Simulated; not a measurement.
# F6HgBiCs2, r2SCAN: a self-consistent calculation at fixed positions

Program: an electronic-structure code (development build), plane waves with its own PAW datasets. The cell is a known structure type with other elements put in, at an estimated volume, with no exact symmetry. It was generated, and needn't be a real material.

## Input

Lengths are in Å, energies in eV and positions fractional. Keys for the starting density, mixing and convergence are left out.

```yaml
crystal:
  lattice:
    - [-0.11448528, 4.54186356, 4.66438771]
    - [4.72912793, -0.07541003, 4.62531245]
    - [4.74870996, 4.52237034, -0.09499206]
  atoms:
    - { symbol: F, position: [0.769308, 0.24435, 0.249465] }
    - { symbol: F, position: [0.232786, 0.760091, 0.253406] }
    - { symbol: F, position: [0.235961, 0.755946, 0.766882] }
    - { symbol: F, position: [0.759639, 0.238103, 0.762695] }
    - { symbol: F, position: [0.252136, 0.235186, 0.753585] }
    - { symbol: F, position: [0.755636, 0.763212, 0.235895] }
    - { symbol: Hg, position: [0.495976, 0.499281, 0.487533] }
    - { symbol: Bi, position: [0.988552, 0.993331, 0.009106] }
    - { symbol: Cs, position: [0.254793, 0.238736, 0.25122] }
    - { symbol: Cs, position: [0.755954, 0.751863, 0.753729] }
kpoints:
  mp_grid: { grid: [4, 4, 4], shift: [0.5, 0.5, 0.0] }
magnetization:
  spin_polarized: false
scf:
  occupations: { method: cold, width: 0.0184 }
  lower_state_search: "off"
hamiltonian:
  pseudopotentials: { kind: paw }
  xc: r2scan
basis:
  ecutwfc: 500
```

## Result

- Free energy: -42475.2885 eV per cell, -4247.5288 eV per atom (its zero depends on the PAW datasets)
- Energy extrapolated to zero smearing: -42475.2883 eV per cell
- Valence electrons: 95
- k-points at the start of the run: 32
- Spin: not polarised

Electrons near each atom are the smooth valence density's integral over a sphere (radii in Å: F 0.96, Hg 1.40, Bi 1.40, Cs 1.40). The spheres may overlap, only waves up to 11 Å⁻¹ are summed, and the values aren't ionic charges.

| Atom | Electrons |
|---|---|
| F 1 | 6.70 |
| F 2 | 6.72 |
| F 3 | 6.69 |
| F 4 | 6.72 |
| F 5 | 6.69 |
| F 6 | 6.71 |
| Hg 7 | 18.47 |
| Bi 8 | 12.64 |
| Cs 9 | 6.68 |
| Cs 10 | 6.68 |

Long-wave Fourier components of the smooth valence density, as its integral over the cell times exp(-iG·r), in electrons:

| h k l | d, Å | Re | Im |
|---|---|---|---|
| 1 0 0 | 5.471 | -2.70 | 0.36 |
| 0 0 1 | 5.442 | -3.40 | -1.98 |
| 0 1 0 | 5.416 | -2.32 | 0.40 |
| 1 1 1 | 5.299 | -4.96 | -1.17 |
| 0 1 1 | 4.794 | 29.1 | 1.60 |
| 1 1 0 | 4.691 | 29.0 | 2.13 |
| 1 0 1 | 4.569 | 28.9 | 1.90 |
| 1 0 -1 | 3.401 | 18.3 | 1.40 |
| 1 -1 0 | 3.342 | 18.1 | -0.29 |
| 1 2 1 | 3.306 | 17.5 | 2.80 |
| 0 1 -1 | 3.293 | 17.6 | 0.42 |
| 1 1 2 | 3.274 | 17.3 | 4.95 |
| 2 1 1 | 3.253 | 17.0 | 1.56 |
| 1 -1 -1 | 2.908 | -5.39 | 1.39 |

This state isn't known to be the ground state.
